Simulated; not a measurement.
# K2F6RhNaEu2Nb2O6, PBE: a self-consistent calculation at fixed positions

Program: an electronic-structure code (development build), plane waves with its own PAW datasets. The cell is a stack of two films. It was generated, and needn't be a real material.

## Input

Lengths are in Å, energies in eV and positions fractional. Keys for the starting density, mixing and convergence are left out.

```yaml
crystal:
  lattice:
    - [5.870887, -0.013569, -0.02799]
    - [-0.013569, 5.779477, -0.024918]
    - [-0.044232, -0.039377, 9.298775]
  atoms:
    - { symbol: K, position: [0.391421, 0.421947, 0.126967] }
    - { symbol: K, position: [0.890443, 0.918065, 0.118007] }
    - { symbol: F, position: [0.386304, 0.922861, 0.113244] }
    - { symbol: F, position: [0.115098, 0.660048, 0.360299] }
    - { symbol: F, position: [0.889138, 0.421241, 0.1343] }
    - { symbol: F, position: [0.637207, 0.177783, 0.361098] }
    - { symbol: F, position: [0.651045, 0.662993, 0.35629] }
    - { symbol: F, position: [0.120119, 0.182492, 0.362516] }
    - { symbol: Rh, position: [0.874745, 0.431229, 0.363196] }
    - { symbol: Na, position: [0.388055, 0.922573, 0.357964] }
    - { symbol: Eu, position: [0.202982, 0.648564, 0.630563] }
    - { symbol: Eu, position: [0.712866, 0.14806, 0.632346] }
    - { symbol: Nb, position: [0.706159, 0.656432, 0.842497] }
    - { symbol: Nb, position: [0.201383, 0.14519, 0.840283] }
    - { symbol: O, position: [0.437793, 0.884484, 0.846005] }
    - { symbol: O, position: [0.941996, 0.91313, 0.839032] }
    - { symbol: O, position: [0.973068, 0.41609, 0.839375] }
    - { symbol: O, position: [0.475966, 0.383729, 0.850503] }
    - { symbol: O, position: [0.705221, 0.659406, 0.635777] }
    - { symbol: O, position: [0.209156, 0.150584, 0.630208] }
kpoints:
  mp_grid: { grid: [3, 3, 2], shift: [0.5, 0.0, 0.5] }
magnetization:
  spin_polarized: false
scf:
  occupations: { method: fermi_dirac }
  lower_state_search: "off"
hamiltonian:
  pseudopotentials: { kind: paw }
  xc: pbe
basis:
  ecutwfc: 420
```

## Result

- Free energy: -45858.1649 eV per cell, -2292.9082 eV per atom (its zero depends on the PAW datasets)
- Energy extrapolated to zero smearing: -45857.2587 eV per cell
- Valence electrons: 182
- k-points at the start of the run: 9
- Spin: not polarised

Electrons near each atom are the smooth valence density's integral over a sphere (radii in Å: K 1.40, F 0.96, Rh 1.40, Na 1.40, Eu 1.40, Nb 1.40, O 0.95). The spheres may overlap, only waves up to 11 Å⁻¹ are summed, and the values aren't ionic charges.

| Atom | Electrons |
|---|---|
| K 1 | 7.84 |
| K 2 | 7.85 |
| F 3 | 6.66 |
| F 4 | 6.74 |
| F 5 | 6.67 |
| F 6 | 6.72 |
| F 7 | 6.76 |
| F 8 | 6.70 |
| Rh 9 | 16.63 |
| Na 10 | 8.63 |
| Eu 11 | 14.63 |
| Eu 12 | 14.63 |
| Nb 13 | 11.71 |
| Nb 14 | 11.65 |
| O 15 | 5.67 |
| O 16 | 5.73 |
| O 17 | 5.66 |
| O 18 | 5.66 |
| O 19 | 5.60 |
| O 20 | 5.59 |

Long-wave Fourier components of the smooth valence density, as its integral over the cell times exp(-iG·r), in electrons:

| h k l | d, Å | Re | Im |
|---|---|---|---|
| 0 0 1 | 9.298 | -14.9 | 9.96 |
| 1 0 0 | 5.871 | 7.02 | 6.91 |
| 0 1 0 | 5.779 | -6.82 | -2.46 |
| 1 0 -1 | 4.986 | -9.68 | -1.15 |
| 1 0 1 | 4.943 | -0.60 | -7.53 |
| 0 1 -1 | 4.927 | 8.39 | -3.88 |
| 0 1 1 | 4.890 | 2.51 | 9.75 |
| 0 0 2 | 4.649 | -27.2 | 20.7 |
| 1 -1 0 | 4.128 | -15.8 | -7.42 |
| 1 1 0 | 4.109 | -10.4 | -21.6 |
| 1 1 -1 | 3.776 | 5.70 | -5.53 |
| 1 -1 -1 | 3.774 | 32.5 | -21.2 |
| 1 -1 1 | 3.772 | 24.0 | 15.6 |
| 1 1 1 | 3.741 | -15.9 | 1.33 |

This state isn't known to be the ground state.
